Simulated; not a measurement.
# Mo6Tl2Eu6, a composed functional: a self-consistent calculation at fixed positions

Program: an electronic-structure code (development build), plane waves with its own PAW datasets. The cell is a known structure type with other elements put in, at an estimated volume. It was generated, and needn't be a real material.

## Input

Lengths are in Å, energies in eV and positions fractional. Keys for the starting density, mixing and convergence are left out.

```yaml
crystal:
  lattice:
    - [9.398647, 0.0, 0.0]
    - [-4.699324, 8.13947, 0.0]
    - [0.0, 0.0, 4.568731]
  atoms:
    - { symbol: Mo, position: [0.176, 0.138, 0.25] }
    - { symbol: Mo, position: [0.038, 0.176, 0.75] }
    - { symbol: Mo, position: [0.862, 0.038, 0.25] }
    - { symbol: Mo, position: [0.824, 0.862, 0.75] }
    - { symbol: Mo, position: [0.962, 0.824, 0.25] }
    - { symbol: Mo, position: [0.138, 0.962, 0.75] }
    - { symbol: Tl, position: [0.6667, 0.3333, 0.25] }
    - { symbol: Tl, position: [0.3334, 0.6667, 0.75] }
    - { symbol: Eu, position: [0.068, 0.369, 0.25] }
    - { symbol: Eu, position: [0.699, 0.068, 0.75] }
    - { symbol: Eu, position: [0.631, 0.699, 0.25] }
    - { symbol: Eu, position: [0.932, 0.631, 0.75] }
    - { symbol: Eu, position: [0.301, 0.932, 0.25] }
    - { symbol: Eu, position: [0.369, 0.301, 0.75] }
kpoints:
  mp_grid: { grid: [3, 3, 4], shift: [0.0, 0.0, 0.0] }
magnetization:
  spin_polarized: false
scf:
  occupations: { method: cold, width: 0.021 }
  lower_state_search: "off"
hamiltonian:
  pseudopotentials: { kind: paw }
  xc: { exchange: { rpbe: 0.54, rpw86: 0.46 }, correlation: pbe }
basis:
  ecutwfc: 420
```

## Result

- Free energy: -105610.4647 eV per cell, -7543.6046 eV per atom (its zero depends on the PAW datasets)
- Energy extrapolated to zero smearing: -105610.4642 eV per cell
- Valence electrons: 212
- k-points at the start of the run: 15
- Spin: not polarised

Electrons near each atom are the smooth valence density's integral over a sphere (radii in Å: Mo 1.40, Tl 1.40, Eu 1.40). The spheres may overlap, only waves up to 11 Å⁻¹ are summed, and the values aren't ionic charges.

| Atom | Electrons |
|---|---|
| Mo 1 | 13.12 |
| Mo 2 | 13.12 |
| Mo 3 | 13.12 |
| Mo 4 | 13.12 |
| Mo 5 | 13.12 |
| Mo 6 | 13.12 |
| Tl 7 | 11.29 |
| Tl 8 | 11.29 |
| Eu 9 | 14.98 |
| Eu 10 | 14.98 |
| Eu 11 | 14.98 |
| Eu 12 | 14.98 |
| Eu 13 | 14.98 |
| Eu 14 | 14.98 |

Long-wave Fourier components of the smooth valence density, as its integral over the cell times exp(-iG·r), in electrons:

| h k l | d, Å | Re | Im |
|---|---|---|---|
| 0 1 0 | 8.139 | 38.7 | 0.00 |
| 1 -1 0 | 8.139 | 38.7 | 0.00 |
| 1 0 0 | 8.139 | 38.7 | 0.00 |
| 1 -2 0 | 4.699 | -0.25 | -0.01 |
| 1 1 0 | 4.699 | -0.25 | -0.01 |
| 2 -1 0 | 4.699 | -0.25 | -0.01 |
| 0 2 0 | 4.070 | -12.2 | 0.00 |
| 2 -2 0 | 4.070 | -12.2 | 0.01 |
| 2 0 0 | 4.070 | -12.2 | 0.01 |
| 0 1 1 | 3.984 | -2.54 | 0.00 |
| 0 1 -1 | 3.984 | 2.54 | 0.00 |
| 1 -1 1 | 3.984 | -2.54 | 0.00 |
| 1 -1 -1 | 3.984 | 2.54 | 0.00 |
| 1 0 1 | 3.984 | 2.53 | 0.00 |

A later search on this cell and these settings reached a state 1.2 meV per atom lower, so the state above isn't the ground state.
